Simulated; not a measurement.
# As2Sb2O8, PBE: a self-consistent calculation at fixed positions

Program: an electronic-structure code (development build), plane waves with its own PAW datasets. The cell is disordered. It was generated, and needn't be a real material.

## Input

Lengths are in Å, energies in eV and positions fractional. Keys for the starting density, mixing and convergence are left out.

```yaml
crystal:
  lattice:
    - [6.329511, -2.487173, 0.040003]
    - [0.769829, 5.423746, -0.720366]
    - [0.165932, 0.457527, 5.384923]
  atoms:
    - { symbol: As, position: [0.389477, 0.055011, 0.932938] }
    - { symbol: As, position: [0.71677, 0.284895, 0.442794] }
    - { symbol: Sb, position: [0.941546, 0.726515, 0.78884] }
    - { symbol: Sb, position: [0.253613, 0.524725, 0.138286] }
    - { symbol: O, position: [0.466316, 0.498076, 0.711615] }
    - { symbol: O, position: [0.773871, 0.123239, 0.886846] }
    - { symbol: O, position: [0.076532, 0.186391, 0.609023] }
    - { symbol: O, position: [0.274648, 0.866161, 0.507665] }
    - { symbol: O, position: [0.625017, 0.828087, 0.538849] }
    - { symbol: O, position: [0.852341, 0.728402, 0.298974] }
    - { symbol: O, position: [0.630907, 0.472205, 0.047387] }
    - { symbol: O, position: [0.994021, 0.081319, 0.160042] }
kpoints:
  mp_grid: { grid: [3, 4, 4], shift: [0.0, 0.0, 0.5] }
magnetization:
  spin_polarized: false
scf:
  occupations: { method: fermi_dirac }
  lower_state_search: "off"
hamiltonian:
  pseudopotentials: { kind: paw }
  xc: pbe
basis:
  ecutwfc: 420
```

## Result

- Free energy: -27190.1282 eV per cell, -2265.8440 eV per atom (its zero depends on the PAW datasets)
- Energy extrapolated to zero smearing: -27189.9204 eV per cell
- Valence electrons: 108
- k-points at the start of the run: 24
- Spin: not polarised

Electrons near each atom are the smooth valence density's integral over a sphere (radii in Å: As 1.40, Sb 1.40, O 0.95). The spheres may overlap, only waves up to 11 Å⁻¹ are summed, and the values aren't ionic charges.

| Atom | Electrons |
|---|---|
| As 1 | 13.33 |
| As 2 | 13.22 |
| Sb 3 | 12.54 |
| Sb 4 | 12.60 |
| O 5 | 5.23 |
| O 6 | 5.24 |
| O 7 | 5.22 |
| O 8 | 5.27 |
| O 9 | 5.20 |
| O 10 | 5.23 |
| O 11 | 5.28 |
| O 12 | 5.23 |

Long-wave Fourier components of the smooth valence density, as its integral over the cell times exp(-iG·r), in electrons:

| h k l | d, Å | Re | Im |
|---|---|---|---|
| 1 0 0 | 6.618 | -0.63 | 5.23 |
| 0 0 1 | 5.402 | 4.73 | 5.79 |
| 0 1 0 | 5.372 | 0.98 | -1.16 |
| 1 -1 0 | 4.739 | -1.87 | -9.90 |
| 1 0 -1 | 4.198 | -1.47 | -12.2 |
| 1 0 1 | 4.172 | -3.85 | -14.9 |
| 0 1 -1 | 3.893 | 4.22 | -9.68 |
| 1 1 0 | 3.768 | 8.19 | 5.98 |
| 0 1 1 | 3.730 | -4.81 | 8.85 |
| 1 -1 1 | 3.622 | 14.6 | -1.28 |
| 1 -1 -1 | 3.505 | -6.17 | -5.27 |
| 2 0 0 | 3.309 | -9.21 | 9.11 |
| 2 -1 0 | 3.161 | 18.1 | 1.84 |
| 1 1 -1 | 3.141 | -8.81 | 18.5 |

This state isn't known to be the ground state.
